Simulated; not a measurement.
# S4SrCu4O4, a composed functional: a self-consistent calculation at fixed positions

Program: an electronic-structure code (development build), plane waves with its own PAW datasets. The system is an isolated atom, molecule or cluster in a periodic box.

## Input

Lengths are in Å, energies in eV and positions fractional. Keys for the starting density, mixing and convergence are left out.

```yaml
crystal:
  lattice:
    - [12.900317, 0.0, 0.0]
    - [0.0, 12.900317, 0.0]
    - [0.0, 0.0, 12.900317]
  atoms:
    - { symbol: S, position: [0.349230582, 0.349230582, 0.389433654] }
    - { symbol: S, position: [0.650769418, 0.349230582, 0.389433654] }
    - { symbol: S, position: [0.349230582, 0.650769418, 0.389433654] }
    - { symbol: Sr, position: [0.5, 0.5, 0.5] }
    - { symbol: Cu, position: [0.349230582, 0.349230582, 0.629064138] }
    - { symbol: S, position: [0.650769418, 0.650769418, 0.389433654] }
    - { symbol: O, position: [0.5, 0.349230582, 0.629064138] }
    - { symbol: O, position: [0.349230582, 0.5, 0.629064138] }
    - { symbol: Cu, position: [0.650769418, 0.349230582, 0.629064138] }
    - { symbol: O, position: [0.650769418, 0.5, 0.629064138] }
    - { symbol: Cu, position: [0.349230582, 0.650769418, 0.629064138] }
    - { symbol: O, position: [0.5, 0.650769418, 0.629064138] }
    - { symbol: Cu, position: [0.650769418, 0.650769418, 0.629064138] }
kpoints:
  mp_grid: { grid: [1, 1, 1], shift: [0.0, 0.0, 0.0] }
magnetization:
  spin_polarized: false
scf:
  occupations: { method: fermi_dirac }
  lower_state_search: "off"
hamiltonian:
  pseudopotentials: { kind: paw }
  xc: { exchange: { pbe: 0.34, b88: 0.66 }, correlation: lyp }
basis:
  ecutwfc: 420
```

## Result

- Free energy: -35958.4744 eV per cell, -2766.0365 eV per atom (its zero depends on the PAW datasets)
- Energy extrapolated to zero smearing: -35957.9748 eV per cell
- Valence electrons: 134
- k-points at the start of the run: 1
- Spin: not polarised

Electrons near each atom are the smooth valence density's integral over a sphere (radii in Å: S 1.32, Sr 1.40, Cu 1.40, O 0.95). The spheres may overlap, only waves up to 11 Å⁻¹ are summed, and the values aren't ionic charges.

| Atom | Electrons |
|---|---|
| S 1 | 4.81 |
| S 2 | 4.81 |
| S 3 | 4.81 |
| Sr 4 | 8.09 |
| Cu 5 | 18.29 |
| S 6 | 4.81 |
| O 7 | 5.48 |
| O 8 | 5.48 |
| Cu 9 | 18.29 |
| O 10 | 5.48 |
| Cu 11 | 18.29 |
| O 12 | 5.48 |
| Cu 13 | 18.29 |

Long-wave Fourier components of the smooth valence density, as its integral over the cell times exp(-iG·r), in electrons:

| h k l | d, Å | Re | Im |
|---|---|---|---|
| 0 0 1 | 12.900 | -94.7 | 56.0 |
| 0 1 0 | 12.900 | -85.2 | 0.00 |
| 1 0 0 | 12.900 | -85.2 | 0.00 |
| 0 1 1 | 9.122 | 61.0 | -36.2 |
| 0 1 -1 | 9.122 | 61.0 | 36.2 |
| 1 0 1 | 9.122 | 61.0 | -36.2 |
| 1 0 -1 | 9.122 | 61.0 | 36.2 |
| 1 1 0 | 9.122 | 55.1 | 0.00 |
| 1 -1 0 | 9.122 | 55.1 | 0.00 |
| 1 1 1 | 7.448 | -40.1 | 23.1 |
| 1 1 -1 | 7.448 | -40.1 | -23.1 |
| 1 -1 1 | 7.448 | -40.1 | 23.1 |
| 1 -1 -1 | 7.448 | -40.1 | -23.1 |
| 0 0 2 | 6.450 | 7.00 | -73.1 |

This state isn't known to be the ground state.
